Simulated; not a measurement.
# Li3Cr2Au4, r2SCAN +U: a self-consistent calculation at fixed positions

Program: an electronic-structure code (development build), plane waves with its own PAW datasets. The cell is a known structure type with other elements put in, at an estimated volume. It was generated, and needn't be a real material.

## Input

Lengths are in Å, energies in eV and positions fractional. Keys for the starting density, mixing and convergence are left out.

```yaml
crystal:
  lattice:
    - [0.0, 3.14932399, 0.0]
    - [5.63772063, -1.574662, 0.0]
    - [-1.63498442, 1.574662, -7.19151218]
  atoms:
    - { symbol: Li, position: [0.0, 0.5, 0.5] }
    - { symbol: Li, position: [0.362, 0.592, 0.868] }
    - { symbol: Li, position: [0.638, 0.408, 0.132] }
    - { symbol: Cr, position: [0.1609, 0.0489, 0.7271], spin: 3.0 }
    - { symbol: Cr, position: [0.8391, 0.9511, 0.2729], spin: 3.0 }
    - { symbol: Au, position: [0.5671, 0.79, 0.6558] }
    - { symbol: Au, position: [0.4329, 0.21, 0.3442] }
    - { symbol: Au, position: [0.2564, 0.6917, 0.1789] }
    - { symbol: Au, position: [0.7436, 0.3083, 0.8211] }
kpoints:
  mp_grid: { grid: [6, 4, 3], shift: [0.5, 0.0, 0.0] }
magnetization:
  spin_polarized: true
scf:
  occupations: { method: fermi_dirac }
  lower_state_search: full
hamiltonian:
  pseudopotentials: { kind: paw }
  xc: r2scan
  hubbard:
    projectors: all-electron-ortho-atomic
    sites: [{ species: Cr, l: d, u: 6.2, j: 0.76 }]
basis:
  ecutwfc: 500
```

## Result

- Free energy: -60017.2583 eV per cell, -6668.5843 eV per atom (its zero depends on the PAW datasets)
- Energy extrapolated to zero smearing: -60017.2310 eV per cell
- Valence electrons: 113
- k-points at the start of the run: 36 (the crystal's symmetry wasn't imposed)
- Spin: collinear
- Total spin moment of the cell: about 0.0 μB

Electrons near each atom are the smooth valence density's integral over a sphere (radii in Å: Li 1.40, Cr 1.40, Au 1.40). The spheres may overlap, only waves up to 11 Å⁻¹ are summed, and the values aren't ionic charges. The spin moments are the program's own, from other spheres that don't overlap.

| Atom | Electrons | Spin moment, μB |
|---|---|---|
| Li 1 | 3.51 | 0.00 |
| Li 2 | 4.43 | -0.01 |
| Li 3 | 4.43 | 0.01 |
| Cr 4 | 15.09 | -3.41 |
| Cr 5 | 15.09 | 3.41 |
| Au 6 | 18.54 | -0.09 |
| Au 7 | 18.54 | 0.09 |
| Au 8 | 18.52 | 0.09 |
| Au 9 | 18.52 | -0.09 |

Long-wave Fourier components of the smooth valence density, as its integral over the cell times exp(-iG·r), in electrons:

| h k l | d, Å | Re | Im |
|---|---|---|---|
| 0 0 1 | 7.191 | -7.10 | 0.00 |
| 0 1 0 | 5.497 | 13.0 | 0.00 |
| 0 1 -1 | 4.926 | -19.1 | 0.00 |
| 0 1 1 | 3.964 | -5.82 | 0.00 |
| 0 0 2 | 3.596 | -45.6 | 0.00 |
| 0 1 -2 | 3.371 | -54.9 | 0.00 |
| 1 -1 1 | 3.000 | -12.9 | 0.00 |
| 1 0 0 | 3.000 | -12.9 | 0.00 |
| 1 -1 0 | 2.927 | -4.35 | 0.00 |
| 1 0 1 | 2.927 | -4.35 | 0.00 |
| 0 2 -1 | 2.781 | 9.98 | 0.00 |
| 0 2 0 | 2.749 | -17.2 | 0.00 |
| 0 1 2 | 2.744 | 16.6 | 0.00 |
| 1 -1 2 | 2.634 | 14.7 | 0.00 |

This state isn't known to be the ground state.
